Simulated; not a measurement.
# La3Os2O10, PBE: a self-consistent calculation at fixed positions

Program: an electronic-structure code (development build), plane waves with its own PAW datasets. The cell matches entry 1004047 of the Crystallography Open Database, at 0.977 times its volume per atom.

## Input

Lengths are in Å, energies in eV and positions fractional. Keys for the starting density, mixing and convergence are left out.

```yaml
crystal:
  lattice:
    - [3.924923, 3.950722, 0.0]
    - [3.924923, -3.950722, 0.0]
    - [3.004037, 0.0, -6.225242]
  atoms:
    - { symbol: La, position: [0.5, 0.5, 0.0] }
    - { symbol: La, position: [0.24319, 0.75681, 0.5] }
    - { symbol: La, position: [0.75681, 0.24319, 0.5] }
    - { symbol: Os, position: [0.13397, 0.13397, 0.82162] }
    - { symbol: Os, position: [0.86603, 0.86603, 0.17838] }
    - { symbol: O, position: [0.86059, 0.86059, 0.8941] }
    - { symbol: O, position: [0.13941, 0.13941, 0.1059] }
    - { symbol: O, position: [0.37728, 0.90258, 0.78779] }
    - { symbol: O, position: [0.09742, 0.62272, 0.21221] }
    - { symbol: O, position: [0.62272, 0.09742, 0.21221] }
    - { symbol: O, position: [0.90258, 0.37728, 0.78779] }
    - { symbol: O, position: [0.40242, 0.40242, 0.71862] }
    - { symbol: O, position: [0.59758, 0.59758, 0.28138] }
    - { symbol: O, position: [0.17857, 0.17857, 0.52311] }
    - { symbol: O, position: [0.82143, 0.82143, 0.47689] }
kpoints:
  mp_grid: { grid: [4, 4, 3], shift: [0.0, 0.0, 0.0] }
magnetization:
  spin_polarized: false
scf:
  occupations: { method: cold, width: 0.011 }
  lower_state_search: "off"
hamiltonian:
  pseudopotentials: { kind: paw }
  xc: pbe
basis:
  ecutwfc: 420
```

## Result

- Free energy: -47203.6012 eV per cell, -3146.9067 eV per atom (its zero depends on the PAW datasets)
- Energy extrapolated to zero smearing: -47203.6013 eV per cell
- Valence electrons: 125
- k-points at the start of the run: 17
- Spin: not polarised

Electrons near each atom are the smooth valence density's integral over a sphere (radii in Å: La 1.40, Os 1.40, O 0.95). The spheres may overlap, only waves up to 11 Å⁻¹ are summed, and the values aren't ionic charges.

| Atom | Electrons |
|---|---|
| La 1 | 8.21 |
| La 2 | 8.22 |
| La 3 | 8.22 |
| Os 4 | 16.02 |
| Os 5 | 16.02 |
| O 6 | 5.73 |
| O 7 | 5.73 |
| O 8 | 5.72 |
| O 9 | 5.72 |
| O 10 | 5.72 |
| O 11 | 5.72 |
| O 12 | 5.80 |
| O 13 | 5.80 |
| O 14 | 5.74 |
| O 15 | 5.74 |

Long-wave Fourier components of the smooth valence density, as its integral over the cell times exp(-iG·r), in electrons:

| h k l | d, Å | Re | Im |
|---|---|---|---|
| 0 0 1 | 6.225 | 4.25 | 0.00 |
| 0 1 0 | 5.269 | 14.1 | 0.00 |
| 1 0 0 | 5.269 | 14.1 | 0.00 |
| 0 1 1 | 4.875 | 22.6 | 0.00 |
| 1 0 1 | 4.875 | 22.6 | 0.00 |
| 1 -1 0 | 3.951 | 26.7 | 0.00 |
| 1 1 1 | 3.883 | 21.1 | 0.00 |
| 1 1 0 | 3.535 | 5.05 | 0.00 |
| 0 1 -1 | 3.501 | -14.0 | 0.00 |
| 1 0 -1 | 3.501 | -14.0 | 0.00 |
| 1 -1 1 | 3.336 | 14.3 | 0.00 |
| 1 -1 -1 | 3.336 | 14.3 | 0.00 |
| 0 1 2 | 3.166 | -0.08 | 0.00 |
| 1 0 2 | 3.166 | -0.08 | 0.00 |

This state isn't known to be the ground state.
